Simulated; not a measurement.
# TbGe2Co2Sr2CuO2Cl2, PBE: a self-consistent calculation at fixed positions

Program: an electronic-structure code (development build), plane waves with its own PAW datasets. The cell is a stack of two films. It was generated, and needn't be a real material.

## Input

Lengths are in Å, energies in eV and positions fractional. Keys for the starting density, mixing and convergence are left out.

```yaml
crystal:
  lattice:
    - [4.036986, 0.045364, 0.093333]
    - [-0.045364, -4.076103, 0.007945]
    - [0.316539, -0.026946, 13.404592]
  atoms:
    - { symbol: Tb, position: [0.854866, 0.964095, 0.050577] }
    - { symbol: Ge, position: [0.35615, 0.509913, 0.141426] }
    - { symbol: Ge, position: [0.88064, 0.978399, 0.327721] }
    - { symbol: Co, position: [0.357731, 0.017851, 0.232609] }
    - { symbol: Co, position: [0.867244, 0.494569, 0.231658] }
    - { symbol: Sr, position: [0.725171, 0.051647, 0.794815] }
    - { symbol: Sr, position: [0.700277, 0.088297, 0.538266] }
    - { symbol: Cu, position: [0.243589, 0.571258, 0.661664] }
    - { symbol: O, position: [0.192962, 0.085616, 0.671981] }
    - { symbol: O, position: [0.731881, 0.588641, 0.671817] }
    - { symbol: Cl, position: [0.210292, 0.557752, 0.463042] }
    - { symbol: Cl, position: [0.227219, 0.581925, 0.879681] }
kpoints:
  mp_grid: { grid: [5, 5, 2], shift: [0.5, 0.0, 0.0] }
magnetization:
  spin_polarized: false
scf:
  occupations: { method: fermi_dirac }
  lower_state_search: "off"
hamiltonian:
  pseudopotentials: { kind: paw }
  xc: pbe
basis:
  ecutwfc: 420
```

## Result

- Free energy: -45796.7338 eV per cell, -3816.3945 eV per atom (its zero depends on the PAW datasets)
- Energy extrapolated to zero smearing: -45796.2383 eV per cell
- Valence electrons: 146
- k-points at the start of the run: 26
- Spin: not polarised

Electrons near each atom are the smooth valence density's integral over a sphere (radii in Å: Tb 1.40, Ge 1.40, Co 1.39, Sr 1.40, Cu 1.40, O 0.95, Cl 1.28). The spheres may overlap, only waves up to 11 Å⁻¹ are summed, and the values aren't ionic charges.

| Atom | Electrons |
|---|---|
| Tb 1 | 16.90 |
| Ge 2 | 13.28 |
| Ge 3 | 13.09 |
| Co 4 | 16.74 |
| Co 5 | 16.74 |
| Sr 6 | 8.09 |
| Sr 7 | 8.08 |
| Cu 8 | 18.78 |
| O 9 | 5.62 |
| O 10 | 5.62 |
| Cl 11 | 6.26 |
| Cl 12 | 6.24 |

Long-wave Fourier components of the smooth valence density, as its integral over the cell times exp(-iG·r), in electrons:

| h k l | d, Å | Re | Im |
|---|---|---|---|
| 0 0 1 | 13.394 | -0.35 | -20.9 |
| 0 0 2 | 6.697 | -35.6 | -35.3 |
| 0 0 3 | 4.465 | 9.94 | 12.5 |
| 0 1 0 | 4.075 | 1.37 | 9.24 |
| 1 0 0 | 4.033 | 11.3 | -3.98 |
| 1 0 1 | 3.913 | 11.1 | 2.12 |
| 0 1 1 | 3.904 | 2.23 | -11.1 |
| 0 1 -1 | 3.894 | 9.82 | 13.9 |
| 1 0 -1 | 3.813 | -11.1 | 11.2 |
| 1 0 2 | 3.529 | -13.8 | 16.9 |
| 0 1 2 | 3.489 | 12.2 | 19.8 |
| 0 1 -2 | 3.474 | 4.87 | -18.3 |
| 1 0 -2 | 3.385 | 17.8 | 1.66 |
| 0 0 4 | 3.348 | 5.13 | 9.66 |

This state isn't known to be the ground state.
